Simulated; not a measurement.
# Pd3LuB, a composed functional: a self-consistent calculation at fixed positions

Program: an electronic-structure code (development build), plane waves with its own PAW datasets. The cell is strained, with displaced atoms. It was generated, and needn't be a real material.

## Input

Lengths are in Å, energies in eV and positions fractional. Keys for the starting density, mixing and convergence are left out.

```yaml
crystal:
  lattice:
    - [4.102304, -0.009273, 0.003835]
    - [-0.009273, 4.129551, -0.004334]
    - [0.003835, -0.004334, 4.103142]
  atoms:
    - { symbol: Pd, position: [0.013631, 0.483813, 0.507367], spin: 1.0 }
    - { symbol: Pd, position: [0.51596, 0.018716, 0.533308], spin: 1.0 }
    - { symbol: Pd, position: [0.477621, 0.49809, 0.998882], spin: 1.0 }
    - { symbol: Lu, position: [0.032184, 0.998423, 0.976497] }
    - { symbol: B, position: [0.491274, 0.490659, 0.49178] }
kpoints:
  mp_grid: { grid: [3, 3, 3], shift: [0, 0, 0] }
magnetization:
  spin_polarized: true
scf:
  occupations: { method: fermi_dirac }
hamiltonian:
  pseudopotentials: { kind: paw }
  xc:
    exchange: pbe
    correlation: pbe
    exx: [{ coeff: 0.345, omega: 0.852 }, { coeff: 0.097 }]
basis:
  ecutwfc: 420
```

## Result

The hybrid ran on the mesh above. Its free energy and density were then corrected to a 5×4×5 mesh, by adding the change that a PBE run showed between the two meshes.

- Free energy: -35818.1028 eV per cell, -7163.6206 eV per atom (its zero depends on the PAW datasets)
- Valence electrons: 82
- k-points at the start of the run: 14
- Spin: collinear, with every site's spin moment under 0.01 μB

Electrons near each atom are the smooth valence density's integral over a sphere (radii in Å: Pd 1.40, Lu 1.40, B 1.15). The spheres may overlap, only waves up to 11 Å⁻¹ are summed, and the values aren't ionic charges.

| Atom | Electrons |
|---|---|
| Pd 1 | 17.82 |
| Pd 2 | 17.82 |
| Pd 3 | 17.82 |
| Lu 4 | 22.96 |
| B 5 | 3.55 |

Long-wave Fourier components of the smooth valence density, as its integral over the cell times exp(-iG·r), in electrons:

| h k l | d, Å | Re | Im |
|---|---|---|---|
| 0 1 0 | 4.130 | 3.80 | -3.21 |
| 0 0 1 | 4.103 | 3.95 | 6.55 |
| 1 0 0 | 4.102 | 3.59 | -5.92 |
| 1 -1 0 | 2.917 | 6.44 | -0.15 |
| 0 1 -1 | 2.914 | 6.46 | -1.75 |
| 0 1 1 | 2.908 | 7.08 | 6.92 |
| 1 1 0 | 2.904 | 6.52 | 0.96 |
| 1 0 1 | 2.904 | 6.35 | -4.42 |
| 1 0 -1 | 2.898 | 5.74 | -5.62 |
| 1 -1 1 | 2.381 | 41.2 | -3.66 |
| 1 -1 -1 | 2.374 | 40.3 | -3.18 |
| 1 1 -1 | 2.370 | 40.6 | -3.11 |
| 1 1 1 | 2.370 | 40.6 | -3.48 |
| 0 2 0 | 2.065 | 36.3 | 0.26 |

This state isn't known to be the ground state.
